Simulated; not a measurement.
# Co2P2S2, r2SCAN0: a self-consistent calculation at fixed positions

Program: an electronic-structure code (development build), plane waves with its own PAW datasets. The cell is a known structure type with other elements put in, then strained and with its atoms displaced. It was generated, and needn't be a real material.

## Input

Lengths are in Å, energies in eV and positions fractional. Keys for the starting density, mixing and convergence are left out.

```yaml
crystal:
  lattice:
    - [4.445855, -0.000921, -0.000248]
    - [-0.001106, 5.339025, 0.000509]
    - [-0.000183, 0.000314, 3.290537]
  atoms:
    - { symbol: Co, position: [0.297097, 0.995228, 0.004461], spin: 3.0 }
    - { symbol: Co, position: [0.722771, 0.48606, 0.525082], spin: 3.0 }
    - { symbol: P, position: [0.052234, 0.365618, 0.04351], spin: 0.0 }
    - { symbol: P, position: [0.937996, 0.871417, 0.463343], spin: 0.0 }
    - { symbol: S, position: [0.44227, 0.638527, 0.974871], spin: 0.0 }
    - { symbol: S, position: [0.544765, 0.131768, 0.506552], spin: 0.0 }
kpoints:
  mp_grid: { grid: [2, 2, 3], shift: [0, 0, 0] }
magnetization:
  spin_polarized: true
scf:
  occupations: { method: fermi_dirac }
hamiltonian:
  pseudopotentials: { kind: paw }
  xc: r2scan0
basis:
  ecutwfc: 500
```

## Result

The hybrid ran on the mesh above. Its free energy and density were then corrected to a 4×4×6 mesh, by adding the change that an r2SCAN run showed between the two meshes.

- Free energy: -13588.0579 eV per cell, -2264.6763 eV per atom (its zero depends on the PAW datasets)
- Valence electrons: 56
- k-points at the start of the run: 8
- Spin: collinear, with every site's spin moment under 0.01 μB

Electrons near each atom are the smooth valence density's integral over a sphere (radii in Å: Co 1.39, P 1.39, S 1.32). The spheres may overlap, only waves up to 11 Å⁻¹ are summed, and the values aren't ionic charges.

| Atom | Electrons |
|---|---|
| Co 1 | 17.95 |
| Co 2 | 17.77 |
| P 3 | 4.72 |
| P 4 | 4.67 |
| S 5 | 5.87 |
| S 6 | 5.96 |

Long-wave Fourier components of the smooth valence density, as its integral over the cell times exp(-iG·r), in electrons:

| h k l | d, Å | Re | Im |
|---|---|---|---|
| 0 1 0 | 5.339 | 0.28 | -0.83 |
| 1 0 0 | 4.446 | -8.63 | 0.29 |
| 1 -1 0 | 3.417 | -3.66 | -23.7 |
| 1 1 0 | 3.416 | 0.13 | -23.8 |
| 0 0 1 | 3.291 | 0.12 | 1.31 |
| 0 1 1 | 2.801 | 19.3 | 0.34 |
| 0 1 -1 | 2.801 | 19.4 | 5.11 |
| 0 2 0 | 2.670 | 22.9 | 1.28 |
| 1 0 -1 | 2.645 | 0.68 | -23.8 |
| 1 0 1 | 2.645 | -3.46 | -26.0 |
| 1 -1 -1 | 2.370 | -4.96 | 3.48 |
| 1 -1 1 | 2.370 | -2.27 | 3.83 |
| 1 1 1 | 2.370 | -3.17 | -2.50 |
| 1 1 -1 | 2.370 | -6.10 | -4.20 |

This state isn't known to be the ground state. A hybrid can settle in a wrong state on a partly filled d or f shell, so these values are doubtful.
